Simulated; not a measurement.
# Na4Br4, PBE: a self-consistent calculation at fixed positions

Program: an electronic-structure code (development build), plane waves with its own PAW datasets. The cell is disordered. It was generated, and needn't be a real material.

## Input

Lengths are in Å, energies in eV and positions fractional. Keys for the starting density, mixing and convergence are left out.

```yaml
crystal:
  lattice:
    - [6.955367, -0.162185, 0.520089]
    - [1.404735, 5.376458, -0.034342]
    - [-0.911492, 0.247307, 5.931858]
  atoms:
    - { symbol: Na, position: [0.35056, 0.767412, 0.081131] }
    - { symbol: Na, position: [0.875347, 0.899763, 0.232721] }
    - { symbol: Na, position: [0.151258, 0.323079, 0.279202] }
    - { symbol: Na, position: [0.513374, 0.892474, 0.594775] }
    - { symbol: Br, position: [0.785979, 0.494645, 0.898286] }
    - { symbol: Br, position: [0.6567, 0.351186, 0.477379] }
    - { symbol: Br, position: [0.020414, 0.769189, 0.718796] }
    - { symbol: Br, position: [0.507563, 0.225573, 0.996247] }
kpoints:
  mp_grid: { grid: [3, 4, 3], shift: [0.0, 0.0, 0.5] }
magnetization:
  spin_polarized: false
scf:
  occupations: { method: fermi_dirac }
  lower_state_search: "off"
hamiltonian:
  pseudopotentials: { kind: paw }
  xc: pbe
basis:
  ecutwfc: 420
```

## Result

- Free energy: -17084.2853 eV per cell, -2135.5357 eV per atom (its zero depends on the PAW datasets)
- Energy extrapolated to zero smearing: -17084.2715 eV per cell
- Valence electrons: 64
- k-points at the start of the run: 19
- Spin: not polarised

Electrons near each atom are the smooth valence density's integral over a sphere (radii in Å: Na 1.40, Br 1.40). The spheres may overlap, only waves up to 11 Å⁻¹ are summed, and the values aren't ionic charges.

| Atom | Electrons |
|---|---|
| Na 1 | 8.21 |
| Na 2 | 8.20 |
| Na 3 | 8.15 |
| Na 4 | 8.19 |
| Br 5 | 6.11 |
| Br 6 | 6.11 |
| Br 7 | 6.04 |
| Br 8 | 6.09 |

Long-wave Fourier components of the smooth valence density, as the integral over the cell of the density times exp(-iG·r), in electrons:

| h k l | d, Å | Re | Im |
|---|---|---|---|
| 1 0 0 | 6.770 | -4.48 | 3.59 |
| 0 0 1 | 5.987 | 3.32 | -6.84 |
| 0 1 0 | 5.409 | 2.68 | 5.68 |
| 1 1 0 | 4.796 | -2.28 | 1.64 |
| 1 0 -1 | 4.673 | 5.41 | 1.85 |
| 1 0 1 | 4.317 | -5.49 | -10.0 |
| 0 1 1 | 4.041 | -8.91 | 0.97 |
| 0 1 -1 | 3.986 | 2.59 | 3.89 |
| 1 1 -1 | 3.827 | 1.22 | 0.37 |
| 1 -1 0 | 3.820 | -4.24 | -0.05 |
| 1 1 1 | 3.665 | 9.67 | 0.10 |
| 2 0 0 | 3.385 | 4.92 | 2.97 |
| 1 -1 -1 | 3.303 | -11.9 | 6.19 |
| 2 1 0 | 3.221 | -6.67 | 13.5 |

This state isn't known to be the ground state.
